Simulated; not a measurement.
# Mn2Ga2Li2, r2SCAN: a self-consistent calculation at fixed positions

Program: an electronic-structure code (development build), plane waves with its own PAW datasets. The cell is a known structure type with other elements put in, at an estimated volume. It was generated, and needn't be a real material.

## Input

Lengths are in Å, energies in eV and positions fractional. Keys for the starting density, mixing and convergence are left out.

```yaml
crystal:
  lattice:
    - [4.176612, 0.0, 0.0]
    - [0.0, 4.176612, 0.0]
    - [0.0, 0.0, 6.053785]
  atoms:
    - { symbol: Mn, position: [0.0, 0.0, 0.0] }
    - { symbol: Mn, position: [0.5, 0.5, 0.0] }
    - { symbol: Ga, position: [0.0, 0.5, 0.758] }
    - { symbol: Ga, position: [0.5, 0.0, 0.242] }
    - { symbol: Li, position: [0.0, 0.0, 0.5] }
    - { symbol: Li, position: [0.5, 0.5, 0.5] }
kpoints:
  mp_grid: { grid: [4, 4, 3], shift: [0.0, 0.0, 0.5] }
magnetization:
  spin_polarized: false
scf:
  occupations: { method: fermi_dirac }
  lower_state_search: "off"
hamiltonian:
  pseudopotentials: { kind: paw }
  xc: r2scan
basis:
  ecutwfc: 500
```

## Result

- Free energy: -15794.6140 eV per cell, -2632.4357 eV per atom (its zero depends on the PAW datasets)
- Energy extrapolated to zero smearing: -15794.4659 eV per cell
- Valence electrons: 62
- k-points at the start of the run: 12
- Spin: not polarised

Electrons near each atom are the smooth valence density's integral over a sphere (radii in Å: Mn 1.40, Ga 1.40, Li 1.40). The spheres may overlap, only waves up to 11 Å⁻¹ are summed, and the values aren't ionic charges.

| Atom | Electrons |
|---|---|
| Mn 1 | 14.30 |
| Mn 2 | 14.30 |
| Ga 3 | 12.25 |
| Ga 4 | 12.25 |
| Li 5 | 2.82 |
| Li 6 | 2.82 |

Long-wave Fourier components of the smooth valence density, as its integral over the cell times exp(-iG·r), in electrons:

| h k l | d, Å | Re | Im |
|---|---|---|---|
| 0 0 1 | 6.054 | 23.2 | 0.00 |
| 0 1 1 | 3.438 | 0.00 | -19.5 |
| 0 1 -1 | 3.438 | 0.00 | 19.5 |
| 1 0 1 | 3.438 | 0.00 | 19.5 |
| 1 0 -1 | 3.438 | 0.00 | -19.5 |
| 0 0 2 | 3.027 | 6.19 | 0.00 |
| 1 1 0 | 2.953 | 6.08 | 0.00 |
| 1 -1 0 | 2.953 | 6.08 | 0.00 |
| 1 1 1 | 2.654 | 14.8 | 0.00 |
| 1 1 -1 | 2.654 | 14.8 | 0.00 |
| 1 -1 1 | 2.654 | 14.8 | 0.00 |
| 1 -1 -1 | 2.654 | 14.8 | 0.00 |
| 0 1 2 | 2.451 | 0.00 | -1.67 |
| 0 1 -2 | 2.451 | 0.00 | 1.67 |

This state isn't known to be the ground state.
